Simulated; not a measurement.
# DySi2Ru2, PBE: a self-consistent calculation at fixed positions

Program: an electronic-structure code (development build), plane waves with its own PAW datasets. The cell is a known structure type with other elements put in, then strained and with its atoms displaced. It was generated, and needn't be a real material.

## Input

Lengths are in Å, energies in eV and positions fractional. Keys for the starting density, mixing and convergence are left out.

```yaml
crystal:
  lattice:
    - [0.104784, 4.060895, 0.037517]
    - [4.132119, 0.104784, 0.021902]
    - [2.093516, 2.040128, -4.878544]
  atoms:
    - { symbol: Dy, position: [0.000638, 0.997431, 0.99902] }
    - { symbol: Si, position: [0.376817, 0.379517, 0.247145] }
    - { symbol: Si, position: [0.626376, 0.63401, 0.746667] }
    - { symbol: Ru, position: [0.755632, 0.240065, 0.494416] }
    - { symbol: Ru, position: [0.240675, 0.761211, 0.495132] }
kpoints:
  mp_grid: { grid: [5, 5, 4], shift: [0.5, 0.0, 0.0] }
magnetization:
  spin_polarized: false
scf:
  occupations: { method: fermi_dirac }
  lower_state_search: "off"
hamiltonian:
  pseudopotentials: { kind: paw }
  xc: pbe
basis:
  ecutwfc: 420
```

## Result

- Free energy: -23634.7600 eV per cell, -4726.9520 eV per atom (its zero depends on the PAW datasets)
- Energy extrapolated to zero smearing: -23634.3379 eV per cell
- Valence electrons: 60
- k-points at the start of the run: 51
- Spin: not polarised

Electrons near each atom are the smooth valence density's integral over a sphere (radii in Å: Dy 1.40, Si 1.40, Ru 1.40). The spheres may overlap, only waves up to 11 Å⁻¹ are summed, and the values aren't ionic charges.

| Atom | Electrons |
|---|---|
| Dy 1 | 17.89 |
| Si 2 | 4.00 |
| Si 3 | 3.97 |
| Ru 4 | 15.47 |
| Ru 5 | 15.47 |

Long-wave Fourier components of the smooth valence density, as its integral over the cell times exp(-iG·r), in electrons:

| h k l | d, Å | Re | Im |
|---|---|---|---|
| 0 0 1 | 4.907 | -9.94 | -0.77 |
| 0 1 0 | 3.818 | 13.7 | 0.34 |
| 0 1 1 | 3.792 | 10.4 | 0.34 |
| 1 0 0 | 3.772 | 13.1 | -0.02 |
| 1 0 1 | 3.726 | 11.0 | -0.04 |
| 1 1 1 | 2.970 | -4.47 | -0.64 |
| 1 -1 0 | 2.822 | -4.24 | -0.47 |
| 0 1 -1 | 2.576 | 11.1 | 0.09 |
| 1 0 -1 | 2.569 | 11.3 | -0.13 |
| 1 1 0 | 2.563 | 27.5 | 0.27 |
| 0 1 2 | 2.552 | 13.2 | 0.39 |
| 1 0 2 | 2.525 | 12.6 | 0.17 |
| 1 1 2 | 2.519 | 27.0 | 1.46 |
| 0 0 2 | 2.454 | 25.1 | 1.11 |

This state isn't known to be the ground state.
